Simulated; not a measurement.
# Se8Al4Li4, r2SCAN: a self-consistent calculation at fixed positions

Program: an electronic-structure code (development build), plane waves with its own PAW datasets. The cell is strained, with displaced atoms. It was generated, and needn't be a real material.

## Input

Lengths are in Å, energies in eV and positions fractional. Keys for the starting density, mixing and convergence are left out.

```yaml
crystal:
  lattice:
    - [6.667647, -0.075695, -0.225466]
    - [-0.091704, 8.430769, -0.25467]
    - [-0.215578, -0.200993, 6.540355]
  atoms:
    - { symbol: Se, position: [0.040834, 0.095074, 0.639507] }
    - { symbol: Se, position: [0.930547, 0.883487, 0.115394] }
    - { symbol: Se, position: [0.368046, 0.635933, 0.139293] }
    - { symbol: Se, position: [0.538429, 0.380091, 0.670934] }
    - { symbol: Se, position: [0.436784, 0.154468, 0.126774] }
    - { symbol: Se, position: [0.597861, 0.876632, 0.589481] }
    - { symbol: Se, position: [0.087823, 0.652943, 0.622602] }
    - { symbol: Se, position: [0.91294, 0.366977, 0.094408] }
    - { symbol: Al, position: [0.063594, 0.170033, 0.012537] }
    - { symbol: Al, position: [0.916623, 0.899621, 0.531197] }
    - { symbol: Al, position: [0.444292, 0.6091, 0.514429] }
    - { symbol: Al, position: [0.559521, 0.373544, 0.977741] }
    - { symbol: Li, position: [0.057725, 0.62505, 0.052972] }
    - { symbol: Li, position: [0.923211, 0.383473, 0.485223] }
    - { symbol: Li, position: [0.412197, 0.116487, 0.52167] }
    - { symbol: Li, position: [0.586756, 0.872894, 0.024807] }
kpoints:
  mp_grid: { grid: [3, 2, 3], shift: [0.0, 0.5, 0.5] }
magnetization:
  spin_polarized: false
scf:
  occupations: { method: fermi_dirac, width: 0.0132 }
  lower_state_search: "off"
hamiltonian:
  pseudopotentials: { kind: paw }
  xc: r2scan
basis:
  ecutwfc: 500
```

## Result

- Free energy: -46820.8173 eV per cell, -2926.3011 eV per atom (its zero depends on the PAW datasets)
- Energy extrapolated to zero smearing: -46820.8173 eV per cell
- Valence electrons: 152
- k-points at the start of the run: 9
- Spin: not polarised

Electrons near each atom are the smooth valence density's integral over a sphere (radii in Å: Se 1.40, Al 1.40, Li 1.40). The spheres may overlap, only waves up to 11 Å⁻¹ are summed, and the values aren't ionic charges.

| Atom | Electrons |
|---|---|
| Se 1 | 15.48 |
| Se 2 | 15.09 |
| Se 3 | 15.13 |
| Se 4 | 15.46 |
| Se 5 | 15.17 |
| Se 6 | 15.29 |
| Se 7 | 15.14 |
| Se 8 | 15.44 |
| Al 9 | 2.42 |
| Al 10 | 3.04 |
| Al 11 | 2.07 |
| Al 12 | 2.63 |
| Li 13 | 3.24 |
| Li 14 | 2.55 |
| Li 15 | 2.75 |
| Li 16 | 2.74 |

Long-wave Fourier components of the smooth valence density, as the integral over the cell of the density times exp(-iG·r), in electrons:

| h k l | d, Å | Re | Im |
|---|---|---|---|
| 0 1 0 | 8.417 | 3.00 | 1.55 |
| 1 0 0 | 6.655 | 3.11 | -1.65 |
| 0 0 1 | 6.520 | 3.47 | 2.05 |
| 0 1 -1 | 5.317 | -8.17 | -8.01 |
| 1 -1 0 | 5.286 | -0.30 | 1.72 |
| 1 1 0 | 5.157 | 9.17 | 14.4 |
| 0 1 1 | 5.006 | -3.72 | -7.62 |
| 1 0 -1 | 4.824 | 6.40 | -1.54 |
| 1 0 1 | 4.507 | 0.03 | 0.56 |
| 1 1 -1 | 4.236 | 2.99 | -5.28 |
| 0 2 0 | 4.208 | -4.66 | 2.76 |
| 1 -1 -1 | 4.136 | -8.43 | -12.3 |
| 1 -1 1 | 4.077 | -0.41 | 5.31 |
| 1 1 1 | 3.878 | 2.33 | 6.04 |

This state isn't known to be the ground state.
